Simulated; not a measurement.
# Bi4C10Ge2, a composed functional: a self-consistent calculation at fixed positions

Program: an electronic-structure code (development build), plane waves with its own PAW datasets. The cell is a known structure type with other elements put in, then strained and with its atoms displaced. It was generated, and needn't be a real material.

## Input

Lengths are in Å, energies in eV and positions fractional. Keys for the starting density, mixing and convergence are left out.

```yaml
crystal:
  lattice:
    - [-0.04705, 5.628201, 0.073694]
    - [8.001611, -2.881198, -0.145135]
    - [0.074316, -0.072124, -5.279627]
  atoms:
    - { symbol: Bi, position: [0.390782, 0.327284, 0.746193] }
    - { symbol: Bi, position: [0.604174, 0.66586, 0.251396] }
    - { symbol: Bi, position: [0.062407, 0.660399, 0.747244] }
    - { symbol: Bi, position: [0.938032, 0.3312, 0.254624] }
    - { symbol: C, position: [0.570941, 0.000851, 0.457917] }
    - { symbol: C, position: [0.425606, 0.999432, 0.973026] }
    - { symbol: C, position: [0.267333, 0.188689, 0.327021] }
    - { symbol: C, position: [0.734337, 0.809004, 0.824041] }
    - { symbol: C, position: [0.066958, 0.805325, 0.332066] }
    - { symbol: C, position: [0.946029, 0.199016, 0.827937] }
    - { symbol: Ge, position: [0.682398, 0.000573, 0.789136] }
    - { symbol: Ge, position: [0.306205, 0.992221, 0.294083] }
    - { symbol: C, position: [0.732579, 0.509314, 0.534191] }
    - { symbol: C, position: [0.269389, 0.501346, 0.034686] }
    - { symbol: C, position: [0.235663, 0.496004, 0.5174] }
    - { symbol: C, position: [0.774027, 0.511084, 0.027554] }
kpoints:
  mp_grid: { grid: [4, 3, 4], shift: [0.5, 0.5, 0.5] }
magnetization:
  spin_polarized: false
scf:
  occupations: { method: fermi_dirac, width: 0.0135 }
  lower_state_search: "off"
hamiltonian:
  pseudopotentials: { kind: paw }
  xc: { exchange: { rpw86: 0.66, b88: 0.34 }, correlation: pbe }
basis:
  ecutwfc: 420
```

## Result

- Free energy: -61001.1000 eV per cell, -3812.5687 eV per atom (its zero depends on the PAW datasets)
- Energy extrapolated to zero smearing: -61001.0951 eV per cell
- Valence electrons: 128
- k-points at the start of the run: 24
- Spin: not polarised

Electrons near each atom are the smooth valence density's integral over a sphere (radii in Å: Bi 1.40, C 1.06, Ge 1.40). The spheres may overlap, only waves up to 11 Å⁻¹ are summed, and the values aren't ionic charges.

| Atom | Electrons |
|---|---|
| Bi 1 | 12.92 |
| Bi 2 | 12.98 |
| Bi 3 | 12.98 |
| Bi 4 | 12.93 |
| C 5 | 3.93 |
| C 6 | 3.83 |
| C 7 | 3.60 |
| C 8 | 3.60 |
| C 9 | 3.72 |
| C 10 | 3.56 |
| Ge 11 | 14.70 |
| Ge 12 | 15.09 |
| C 13 | 3.63 |
| C 14 | 3.57 |
| C 15 | 3.61 |
| C 16 | 3.57 |

Long-wave Fourier components of the smooth valence density, as its integral over the cell times exp(-iG·r), in electrons:

| h k l | d, Å | Re | Im |
|---|---|---|---|
| 0 1 0 | 7.975 | -2.78 | 0.35 |
| 1 -1 0 | 5.333 | -6.78 | 0.14 |
| 1 0 0 | 5.279 | -6.29 | -0.99 |
| 0 0 1 | 5.277 | -1.41 | -0.39 |
| 0 1 1 | 4.457 | 0.97 | -0.10 |
| 0 1 -1 | 4.346 | -0.82 | 0.23 |
| 0 2 0 | 3.987 | 10.5 | -0.56 |
| 1 -2 0 | 3.896 | -21.0 | 0.13 |
| 1 1 0 | 3.833 | -21.1 | -0.83 |
| 1 -1 -1 | 3.817 | 6.41 | 6.62 |
| 1 0 -1 | 3.762 | 6.53 | 6.57 |
| 1 0 1 | 3.703 | -6.80 | 6.08 |
| 1 -1 1 | 3.688 | -6.52 | 6.20 |
| 0 2 1 | 3.224 | 1.18 | -0.84 |

This state isn't known to be the ground state.
